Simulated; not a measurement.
# Tl3Pt3, r2SCAN: a self-consistent calculation at fixed positions

Program: an electronic-structure code (development build), plane waves with its own PAW datasets. The cell is strained, with displaced atoms. It was generated, and needn't be a real material.

## Input

Lengths are in Å, energies in eV and positions fractional. Keys for the starting density, mixing and convergence are left out.

```yaml
crystal:
  lattice:
    - [2.79631, 4.861882, 0.002554]
    - [-2.811919, 4.870894, 0.003296]
    - [-0.000614, 0.002796, 4.646626]
  atoms:
    - { symbol: Tl, position: [0.465462, 0.51842, 0.949854] }
    - { symbol: Tl, position: [0.544648, 0.957193, 0.014742] }
    - { symbol: Tl, position: [0.003872, 0.515435, 0.991926] }
    - { symbol: Pt, position: [0.028823, 0.003776, 0.027745] }
    - { symbol: Pt, position: [0.315419, 0.346498, 0.48965] }
    - { symbol: Pt, position: [0.649848, 0.649978, 0.487137] }
kpoints:
  mp_grid: { grid: [4, 4, 4], shift: [0.0, 0.0, 0.0] }
magnetization:
  spin_polarized: false
scf:
  occupations: { method: fermi_dirac }
  lower_state_search: "off"
hamiltonian:
  pseudopotentials: { kind: paw }
  xc: r2scan
basis:
  ecutwfc: 500
```

## Result

- Free energy: -71981.2010 eV per cell, -11996.8668 eV per atom (its zero depends on the PAW datasets)
- Energy extrapolated to zero smearing: -71981.1515 eV per cell
- Valence electrons: 93
- k-points at the start of the run: 36
- Spin: not polarised

Electrons near each atom are the smooth valence density's integral over a sphere (radii in Å: Tl 1.40, Pt 1.40). The spheres may overlap, only waves up to 11 Å⁻¹ are summed, and the values aren't ionic charges.

| Atom | Electrons |
|---|---|
| Tl 1 | 11.67 |
| Tl 2 | 11.61 |
| Tl 3 | 11.66 |
| Pt 4 | 16.97 |
| Pt 5 | 16.93 |
| Pt 6 | 16.97 |

Long-wave Fourier components of the smooth valence density, as its integral over the cell times exp(-iG·r), in electrons:

| h k l | d, Å | Re | Im |
|---|---|---|---|
| 1 1 0 | 4.866 | -7.65 | -2.16 |
| 0 1 0 | 4.866 | -12.4 | 4.22 |
| 1 0 0 | 4.853 | -9.25 | -3.89 |
| 0 0 1 | 4.647 | 13.7 | -2.00 |
| 1 1 1 | 3.363 | 12.5 | 1.92 |
| 0 1 1 | 3.362 | 18.1 | -0.96 |
| 0 1 -1 | 3.359 | 18.1 | 8.02 |
| 1 1 -1 | 3.359 | 14.4 | -0.84 |
| 1 0 1 | 3.357 | 17.0 | -2.88 |
| 1 0 -1 | 3.356 | 16.2 | 1.92 |
| 1 2 0 | 2.812 | 23.6 | -2.67 |
| 2 1 0 | 2.804 | 23.0 | -2.19 |
| 1 -1 0 | 2.804 | 24.6 | 5.35 |
| 2 2 0 | 2.433 | 12.7 | -6.42 |

This state isn't known to be the ground state.
